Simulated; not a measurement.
# Sb2Rb2Mn2, r2SCAN with spin-orbit coupling: a self-consistent calculation at fixed positions

Program: an electronic-structure code (development build), plane waves with its own PAW datasets. The cell is strained, with displaced atoms. It was generated, and needn't be a real material.

## Input

Lengths are in Å, energies in eV and positions fractional. Keys for the starting density, mixing and convergence are left out.

```yaml
crystal:
  lattice:
    - [4.756284, -0.026364, 0.030622]
    - [-0.026364, 4.701937, -0.000946]
    - [0.054764, -0.001692, 8.411433]
  atoms:
    - { symbol: Sb, position: [0.022316, 0.534369, 0.154195] }
    - { symbol: Sb, position: [0.527133, 0.042083, 0.799615] }
    - { symbol: Rb, position: [0.995169, 0.434228, 0.644022] }
    - { symbol: Rb, position: [0.472006, 0.990961, 0.32679] }
    - { symbol: Mn, position: [0.021753, 0.040289, 0.019212] }
    - { symbol: Mn, position: [0.463301, 0.511225, 0.001926] }
kpoints:
  mp_grid: { grid: [4, 4, 2], shift: [0.0, 0.5, 0.0] }
magnetization:
  noncollinear: true
  spin_orbit: true
scf:
  occupations: { method: fermi_dirac }
hamiltonian:
  pseudopotentials: { kind: paw_fr }
  xc: r2scan
basis:
  ecutwfc: 500
```

## Result

- Free energy: -27326.7032 eV per cell, -4554.4505 eV per atom (its zero depends on the PAW datasets)
- Energy extrapolated to zero smearing: -27326.5411 eV per cell
- Valence electrons: 78
- k-points at the start of the run: 16
- Spin: spinor wavefunctions, with every site's spin moment under 0.01 μB

Electrons near each atom are the smooth valence density's integral over a sphere (radii in Å: Sb 1.40, Rb 1.40, Mn 1.40). The spheres may overlap, only waves up to 11 Å⁻¹ are summed, and the values aren't ionic charges.

| Atom | Electrons |
|---|---|
| Sb 1 | 13.32 |
| Sb 2 | 13.10 |
| Rb 3 | 7.50 |
| Rb 4 | 7.49 |
| Mn 5 | 14.16 |
| Mn 6 | 14.18 |

Long-wave Fourier components of the smooth valence density, as the integral over the cell of the density times exp(-iG·r), in electrons:

| h k l | d, Å | Re | Im |
|---|---|---|---|
| 0 0 1 | 8.411 | 32.1 | -0.86 |
| 1 0 0 | 4.756 | 0.35 | -5.25 |
| 0 1 0 | 4.702 | 0.01 | -5.03 |
| 0 0 2 | 4.205 | 6.07 | -8.05 |
| 1 0 1 | 4.163 | -2.25 | -15.8 |
| 1 0 -1 | 4.117 | 6.42 | 6.94 |
| 0 1 -1 | 4.104 | -9.16 | -9.18 |
| 0 1 1 | 4.104 | 3.72 | 8.26 |
| 1 -1 0 | 3.362 | -7.01 | 4.15 |
| 1 1 0 | 3.325 | -5.63 | 1.99 |
| 1 0 2 | 3.171 | 3.64 | -28.4 |
| 0 1 -2 | 3.135 | -6.78 | -19.2 |
| 0 1 2 | 3.134 | -5.42 | 18.5 |
| 1 -1 1 | 3.132 | 16.0 | 1.09 |

A later search on this cell and these settings reached a lower state, so the state above isn't the ground state.
